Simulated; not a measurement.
# O4Ga2Pb, r2SCAN50: a self-consistent calculation at fixed positions

Program: an electronic-structure code (development build), plane waves with its own PAW datasets. The cell is a known structure type with other elements put in, then strained and with its atoms displaced. It was generated, and needn't be a real material.

## Input

Lengths are in Å, energies in eV and positions fractional. Keys for the starting density, mixing and convergence are left out.

```yaml
crystal:
  lattice:
    - [0.029402, 3.828228, 0.073266]
    - [3.772597, 0.029402, -0.085036]
    - [2.032632, 1.815403, -5.669087]
  atoms:
    - { symbol: O, position: [0.00528, 0.495833, 0.993635] }
    - { symbol: O, position: [0.487912, 0.013588, 0.998197] }
    - { symbol: Ga, position: [0.354324, 0.355154, 0.286815] }
    - { symbol: Ga, position: [0.625966, 0.659835, 0.70357] }
    - { symbol: Pb, position: [0.012985, 0.99941, 0.99548] }
    - { symbol: O, position: [0.126835, 0.155034, 0.677421] }
    - { symbol: O, position: [0.839144, 0.849058, 0.314735] }
kpoints:
  mp_grid: { grid: [3, 3, 2], shift: [0, 0, 0] }
magnetization:
  spin_polarized: false
scf:
  occupations: { method: fermi_dirac }
hamiltonian:
  pseudopotentials: { kind: paw }
  xc: r2scan50
basis:
  ecutwfc: 500
```

## Result

The hybrid ran on the mesh above. Its free energy and density were then corrected to a 5×5×3 mesh, by adding the change that an r2SCAN run showed between the two meshes.

- Free energy: -21748.9974 eV per cell, -3106.9996 eV per atom (its zero depends on the PAW datasets)
- Valence electrons: 64
- k-points at the start of the run: 10
- Spin: not polarised

Electrons near each atom are the smooth valence density's integral over a sphere (radii in Å: O 0.95, Ga 1.40, Pb 1.40). The spheres may overlap, only waves up to 11 Å⁻¹ are summed, and the values aren't ionic charges.

| Atom | Electrons |
|---|---|
| O 1 | 6.00 |
| O 2 | 5.97 |
| Ga 3 | 11.49 |
| Ga 4 | 11.47 |
| Pb 5 | 14.32 |
| O 6 | 5.86 |
| O 7 | 5.85 |

Long-wave Fourier components of the smooth valence density, as the integral over the cell of the density times exp(-iG·r), in electrons:

| h k l | d, Å | Re | Im |
|---|---|---|---|
| 0 0 1 | 5.655 | 12.0 | 0.30 |
| 1 0 0 | 3.668 | 2.13 | -1.41 |
| 0 1 1 | 3.627 | 1.30 | -0.13 |
| 1 0 1 | 3.581 | 2.37 | -1.25 |
| 0 1 0 | 3.527 | 3.08 | -0.07 |
| 0 0 2 | 2.828 | -4.99 | -0.33 |
| 1 0 -1 | 2.740 | 13.7 | -1.54 |
| 0 1 2 | 2.729 | 13.7 | -0.41 |
| 1 1 1 | 2.708 | 23.5 | 1.29 |
| 1 -1 0 | 2.663 | 23.2 | 1.84 |
| 1 0 2 | 2.634 | 14.0 | 0.27 |
| 0 1 -1 | 2.606 | 13.9 | -1.41 |
| 1 -1 -1 | 2.467 | -7.19 | -1.34 |
| 1 1 2 | 2.447 | -10.5 | -1.39 |

This state isn't known to be the ground state.
